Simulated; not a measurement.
# C4F8Rb4, PBE: a self-consistent calculation at fixed positions

Program: an electronic-structure code (development build), plane waves with its own PAW datasets. The cell is a known structure type with other elements put in, at an estimated volume. It was generated, and needn't be a real material.

## Input

Lengths are in Å, energies in eV and positions fractional. Keys for the starting density, mixing and convergence are left out.

```yaml
crystal:
  lattice:
    - [11.669104, 0.0, 0.0]
    - [0.0, 6.50729, 0.0]
    - [0.0, 0.0, 3.744399]
  atoms:
    - { symbol: C, position: [0.44022, 0.0632, 0.0] }
    - { symbol: C, position: [0.55978, 0.9368, 0.0] }
    - { symbol: C, position: [0.94022, 0.4368, 0.0] }
    - { symbol: C, position: [0.05978, 0.5632, 0.0] }
    - { symbol: F, position: [0.45168, 0.2584, 0.0] }
    - { symbol: F, position: [0.54832, 0.7416, 0.0] }
    - { symbol: F, position: [0.95168, 0.2416, 0.0] }
    - { symbol: F, position: [0.04832, 0.7584, 0.0] }
    - { symbol: F, position: [0.34863, 0.97059, 0.0] }
    - { symbol: F, position: [0.65137, 0.02941, 0.0] }
    - { symbol: F, position: [0.84863, 0.52941, 0.0] }
    - { symbol: F, position: [0.15137, 0.47059, 0.0] }
    - { symbol: Rb, position: [0.3472, 0.59303, 0.5] }
    - { symbol: Rb, position: [0.6528, 0.40697, 0.5] }
    - { symbol: Rb, position: [0.8472, 0.90697, 0.5] }
    - { symbol: Rb, position: [0.1528, 0.09303, 0.5] }
kpoints:
  mp_grid: { grid: [2, 3, 5], shift: [0.5, 0.5, 0.5] }
magnetization:
  spin_polarized: false
scf:
  occupations: { method: fermi_dirac }
  lower_state_search: "off"
hamiltonian:
  pseudopotentials: { kind: paw }
  xc: pbe
basis:
  ecutwfc: 420
```

## Result

- Free energy: -20521.8264 eV per cell, -1282.6142 eV per atom (its zero depends on the PAW datasets)
- Energy extrapolated to zero smearing: -20521.7042 eV per cell
- Valence electrons: 108
- k-points at the start of the run: 6
- Spin: not polarised

Electrons near each atom are the smooth valence density's integral over a sphere (radii in Å: C 1.06, F 0.96, Rb 1.40). The spheres may overlap, only waves up to 11 Å⁻¹ are summed, and the values aren't ionic charges.

| Atom | Electrons |
|---|---|
| C 1 | 5.79 |
| C 2 | 5.79 |
| C 3 | 5.79 |
| C 4 | 5.79 |
| F 5 | 6.93 |
| F 6 | 6.93 |
| F 7 | 6.93 |
| F 8 | 6.93 |
| F 9 | 7.00 |
| F 10 | 7.00 |
| F 11 | 7.00 |
| F 12 | 7.00 |
| Rb 13 | 7.48 |
| Rb 14 | 7.48 |
| Rb 15 | 7.48 |
| Rb 16 | 7.48 |

Long-wave Fourier components of the smooth valence density, as its integral over the cell times exp(-iG·r), in electrons:

| h k l | d, Å | Re | Im |
|---|---|---|---|
| 2 0 0 | 5.835 | 13.2 | 0.00 |
| 1 1 0 | 5.683 | -11.8 | 0.00 |
| 1 -1 0 | 5.683 | -11.8 | 0.00 |
| 2 1 0 | 4.344 | 0.66 | 0.00 |
| 2 -1 0 | 4.344 | -0.66 | 0.00 |
| 0 0 1 | 3.744 | 36.0 | 0.00 |
| 3 1 0 | 3.339 | 2.47 | 0.00 |
| 3 -1 0 | 3.339 | 2.47 | 0.00 |
| 0 2 0 | 3.254 | 12.6 | 0.00 |
| 2 0 1 | 3.151 | 23.4 | 0.00 |
| 2 0 -1 | 3.151 | 23.4 | 0.00 |
| 1 2 0 | 3.134 | -8.22 | 0.00 |
| 1 -2 0 | 3.134 | 8.22 | 0.00 |
| 1 1 1 | 3.127 | -27.2 | 0.00 |

This state isn't known to be the ground state.
